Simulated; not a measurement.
# PbHg, PBEsol with spin-orbit coupling: a self-consistent calculation at fixed positions

Program: an electronic-structure code (development build), plane waves with its own PAW datasets. The cell is a known structure type with other elements put in, then strained and with its atoms displaced. It was generated, and needn't be a real material.

## Input

Lengths are in Å, energies in eV and positions fractional. Keys for the starting density, mixing and convergence are left out.

```yaml
crystal:
  lattice:
    - [3.84639, 0.030044, -0.011103]
    - [0.030044, 3.912919, 0.030497]
    - [-0.011103, 0.030497, 4.075831]
  atoms:
    - { symbol: Pb, position: [0.512992, 0.499895, 0.516135] }
    - { symbol: Hg, position: [0.017035, 0.012597, 0.026237] }
kpoints:
  mp_grid: { grid: [5, 5, 5], shift: [0.5, 0.5, 0.0] }
magnetization:
  noncollinear: true
  spin_orbit: true
scf:
  occupations: { method: fermi_dirac }
hamiltonian:
  pseudopotentials: { kind: paw_fr }
  xc: pbesol
basis:
  ecutwfc: 420
```

## Result

- Free energy: -25500.4348 eV per cell, -12750.2174 eV per atom (its zero depends on the PAW datasets)
- Energy extrapolated to zero smearing: -25500.4157 eV per cell
- Valence electrons: 34
- k-points at the start of the run: 63
- Spin: spinor wavefunctions, with every site's spin moment under 0.01 μB

Electrons near each atom are the smooth valence density's integral over a sphere (radii in Å: Pb 1.40, Hg 1.40). The spheres may overlap, only waves up to 11 Å⁻¹ are summed, and the values aren't ionic charges.

| Atom | Electrons |
|---|---|
| Pb 1 | 11.91 |
| Hg 2 | 18.48 |

Long-wave Fourier components of the smooth valence density, as its integral over the cell times exp(-iG·r), in electrons:

| h k l | d, Å | Re | Im |
|---|---|---|---|
| 0 0 1 | 4.075 | 5.49 | -1.53 |
| 0 1 0 | 3.912 | 5.54 | -1.19 |
| 1 0 0 | 3.846 | 5.52 | -0.83 |
| 0 1 1 | 2.844 | 18.6 | -3.59 |
| 1 0 -1 | 2.805 | 18.7 | 0.82 |
| 0 1 -1 | 2.801 | 18.6 | 1.71 |
| 1 0 1 | 2.789 | 18.0 | -4.39 |
| 1 1 0 | 2.764 | 18.2 | -2.70 |
| 1 -1 0 | 2.722 | 18.1 | -0.87 |
| 1 1 1 | 2.295 | 3.58 | -2.27 |
| 1 1 -1 | 2.281 | 4.04 | -0.31 |
| 1 -1 -1 | 2.279 | 3.95 | 1.17 |
| 1 -1 1 | 2.248 | 3.90 | -0.81 |
| 0 0 2 | 2.038 | 11.9 | -3.47 |

This state isn't known to be the ground state.
